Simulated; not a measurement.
# NbPd, PBE: a self-consistent calculation at fixed positions

Program: an electronic-structure code (development build), plane waves with its own PAW datasets. The cell is a known structure type with other elements put in, then strained and with its atoms displaced. It was generated, and needn't be a real material.

## Input

Lengths are in Å, energies in eV and positions fractional. Keys for the starting density, mixing and convergence are left out.

```yaml
crystal:
  lattice:
    - [3.153926, -0.082987, -0.109942]
    - [-0.082987, 3.098762, -0.03856]
    - [-0.109942, -0.03856, 3.182403]
  atoms:
    - { symbol: Nb, position: [0.001489, 0.013247, 0.034712] }
    - { symbol: Pd, position: [0.486683, 0.52902, 0.473983] }
kpoints:
  mp_grid: { grid: [6, 6, 6], shift: [0.5, 0.0, 0.5] }
magnetization:
  spin_polarized: false
scf:
  occupations: { method: fermi_dirac }
  lower_state_search: "off"
hamiltonian:
  pseudopotentials: { kind: paw }
  xc: pbe
basis:
  ecutwfc: 420
```

## Result

- Free energy: -11524.8848 eV per cell, -5762.4424 eV per atom (its zero depends on the PAW datasets)
- Energy extrapolated to zero smearing: -11524.8454 eV per cell
- Valence electrons: 31
- k-points at the start of the run: 108
- Spin: not polarised

Electrons near each atom are the smooth valence density's integral over a sphere (radii in Å: Nb 1.40, Pd 1.40). The spheres may overlap, only waves up to 11 Å⁻¹ are summed, and the values aren't ionic charges.

| Atom | Electrons |
|---|---|
| Nb 1 | 11.51 |
| Pd 2 | 17.72 |

Long-wave Fourier components of the smooth valence density, as its integral over the cell times exp(-iG·r), in electrons:

| h k l | d, Å | Re | Im |
|---|---|---|---|
| 0 0 1 | 3.176 | -4.96 | -3.58 |
| 1 0 0 | 3.145 | -4.89 | -1.09 |
| 0 1 0 | 3.095 | -4.75 | 1.59 |
| 1 0 -1 | 2.317 | 13.6 | 0.27 |
| 1 -1 0 | 2.268 | 13.0 | 2.64 |
| 0 1 -1 | 2.247 | 12.6 | -2.32 |
| 0 1 1 | 2.187 | 12.5 | -1.44 |
| 1 0 1 | 2.160 | 12.1 | 1.06 |
| 1 1 0 | 2.148 | 12.3 | -1.19 |
| 1 -1 -1 | 1.873 | -3.46 | 0.26 |
| 1 1 -1 | 1.837 | -3.07 | 2.03 |
| 1 -1 1 | 1.820 | -2.67 | -3.05 |
| 1 1 1 | 1.726 | -3.07 | -1.19 |
| 0 0 2 | 1.588 | 6.52 | 0.65 |

This state isn't known to be the ground state.
